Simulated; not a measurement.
# GdO2Rb, revPBE0: a self-consistent calculation at fixed positions

Program: an electronic-structure code (development build), plane waves with its own PAW datasets. The cell matches entry 1534332 of the Crystallography Open Database, at 1.014 times its volume per atom.

## Input

Lengths are in Å, energies in eV and positions fractional. Keys for the starting density, mixing and convergence are left out.

```yaml
crystal:
  lattice:
    - [3.564095, 0.0, 0.0]
    - [-1.782048, 1.028866, 6.556278]
    - [1.782048, -3.086599, 0.0]
  atoms:
    - { symbol: Gd, position: [0.5, 0.5, 0.5], spin: 7.0 }
    - { symbol: O, position: [0.22, 0.66, 0.22] }
    - { symbol: O, position: [0.78, 0.34, 0.78] }
    - { symbol: Rb, position: [0.0, 0.0, 0.0] }
kpoints:
  mp_grid: { grid: [4, 2, 4], shift: [0, 0, 0] }
magnetization:
  spin_polarized: true
scf:
  occupations: { method: fermi_dirac }
hamiltonian:
  pseudopotentials: { kind: paw }
  xc: revpbe0
basis:
  ecutwfc: 420
```

## Result

The hybrid ran on the mesh above. Its free energy and density were then corrected to a 6×3×6 mesh, by adding the change that a revPBE run showed between the two meshes.

- Free energy: -13754.2909 eV per cell, -3438.5727 eV per atom (its zero depends on the PAW datasets)
- Valence electrons: 39
- k-points at the start of the run: 14
- Spin: collinear
- Total spin moment of the cell: about 7.0 μB

Electrons near each atom are the smooth valence density's integral over a sphere (radii in Å: Gd 1.40, O 0.95, Rb 1.40). The spheres may overlap, only waves up to 11 Å⁻¹ are summed, and the values aren't ionic charges. The spin moments are the program's own, from other spheres that don't overlap.

| Atom | Electrons | Spin moment, μB |
|---|---|---|
| Gd 1 | 15.84 | 6.87 |
| O 2 | 5.72 | -0.01 |
| O 3 | 5.72 | -0.01 |
| Rb 4 | 7.50 | 0.00 |

Long-wave Fourier components of the smooth valence density, as its integral over the cell times exp(-iG·r), in electrons:

| h k l | d, Å | Re | Im |
|---|---|---|---|
| 0 1 0 | 6.556 | -14.5 | 0.00 |
| 0 2 0 | 3.278 | 11.6 | 0.00 |
| 0 0 1 | 3.049 | -4.51 | 0.00 |
| 1 0 0 | 3.049 | -4.51 | 0.00 |
| 1 -1 1 | 3.049 | -4.51 | 0.00 |
| 0 1 -1 | 2.945 | 5.81 | 0.00 |
| 1 0 1 | 2.945 | 5.81 | 0.00 |
| 1 -1 0 | 2.945 | 5.81 | 0.00 |
| 1 -2 1 | 2.614 | 18.8 | 0.00 |
| 0 1 1 | 2.614 | 18.8 | 0.00 |
| 1 1 0 | 2.614 | 18.8 | 0.00 |
| 0 2 -1 | 2.428 | 0.68 | 0.00 |
| 1 1 1 | 2.428 | 0.68 | 0.00 |
| 1 -2 0 | 2.428 | 0.68 | 0.00 |

This state isn't known to be the ground state.
